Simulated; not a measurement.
# Ca2Al2Se10, a composed functional: a self-consistent calculation at fixed positions

Program: an electronic-structure code (development build), plane waves with its own PAW datasets. The cell is a known structure type with other elements put in, at an estimated volume. It was generated, and needn't be a real material.

## Input

Lengths are in Å, energies in eV and positions fractional. Keys for the starting density, mixing and convergence are left out.

```yaml
crystal:
  lattice:
    - [5.236128, 3.796674, 0.0]
    - [5.236128, -3.796674, 0.0]
    - [3.738939, 0.0, -8.003595]
  atoms:
    - { symbol: Ca, position: [0.5424, 0.4576, 0.75] }
    - { symbol: Ca, position: [0.4576, 0.5424, 0.25] }
    - { symbol: Al, position: [0.0, 0.0, 0.0] }
    - { symbol: Al, position: [0.0, 0.0, 0.5] }
    - { symbol: Se, position: [0.9422, 0.0578, 0.75] }
    - { symbol: Se, position: [0.0578, 0.9422, 0.25] }
    - { symbol: Se, position: [0.7283, 0.2945, 0.0263] }
    - { symbol: Se, position: [0.7055, 0.2717, 0.4737] }
    - { symbol: Se, position: [0.2717, 0.7055, 0.9737] }
    - { symbol: Se, position: [0.2945, 0.7283, 0.5263] }
    - { symbol: Se, position: [0.7611, 0.7967, 0.113] }
    - { symbol: Se, position: [0.2033, 0.2389, 0.387] }
    - { symbol: Se, position: [0.2389, 0.2033, 0.887] }
    - { symbol: Se, position: [0.7967, 0.7611, 0.613] }
kpoints:
  mp_grid: { grid: [3, 3, 3], shift: [0.0, 0.0, 0.0] }
magnetization:
  spin_polarized: false
scf:
  occupations: { method: fermi_dirac, width: 0.0984 }
  lower_state_search: "off"
hamiltonian:
  pseudopotentials: { kind: paw }
  xc: { exchange: pbe, correlation: pbe }
basis:
  ecutwfc: 420
```

## Result

- Free energy: -59396.5016 eV per cell, -4242.6073 eV per atom (its zero depends on the PAW datasets)
- Energy extrapolated to zero smearing: -59396.2981 eV per cell
- Valence electrons: 186
- k-points at the start of the run: 10
- Spin: not polarised

Electrons near each atom are the smooth valence density's integral over a sphere (radii in Å: Ca 1.40, Al 1.40, Se 1.40). The spheres may overlap, only waves up to 11 Å⁻¹ are summed, and the values aren't ionic charges.

| Atom | Electrons |
|---|---|
| Ca 1 | 8.71 |
| Ca 2 | 8.71 |
| Al 3 | 4.09 |
| Al 4 | 4.09 |
| Se 5 | 15.19 |
| Se 6 | 15.19 |
| Se 7 | 15.13 |
| Se 8 | 15.13 |
| Se 9 | 15.13 |
| Se 10 | 15.13 |
| Se 11 | 15.09 |
| Se 12 | 15.09 |
| Se 13 | 15.09 |
| Se 14 | 15.09 |

Long-wave Fourier components of the smooth valence density, as its integral over the cell times exp(-iG·r), in electrons:

| h k l | d, Å | Re | Im |
|---|---|---|---|
| 0 1 0 | 5.928 | 13.2 | 0.00 |
| 1 0 0 | 5.928 | 13.2 | 0.00 |
| 0 1 1 | 5.512 | 5.21 | 0.00 |
| 1 0 1 | 5.512 | -5.21 | 0.00 |
| 1 1 0 | 4.744 | 48.2 | 0.00 |
| 0 1 -1 | 4.256 | -3.19 | 0.00 |
| 1 0 -1 | 4.256 | 3.19 | 0.00 |
| 1 1 2 | 4.007 | 19.1 | 0.00 |
| 0 0 2 | 4.002 | 18.9 | 0.00 |
| 0 1 2 | 3.818 | 31.9 | 0.00 |
| 1 0 2 | 3.818 | 31.9 | 0.00 |
| 1 -1 0 | 3.797 | 35.1 | 0.00 |
| 1 -1 1 | 3.430 | -5.59 | 0.00 |
| 1 -1 -1 | 3.430 | 5.59 | 0.00 |

This state isn't known to be the ground state.
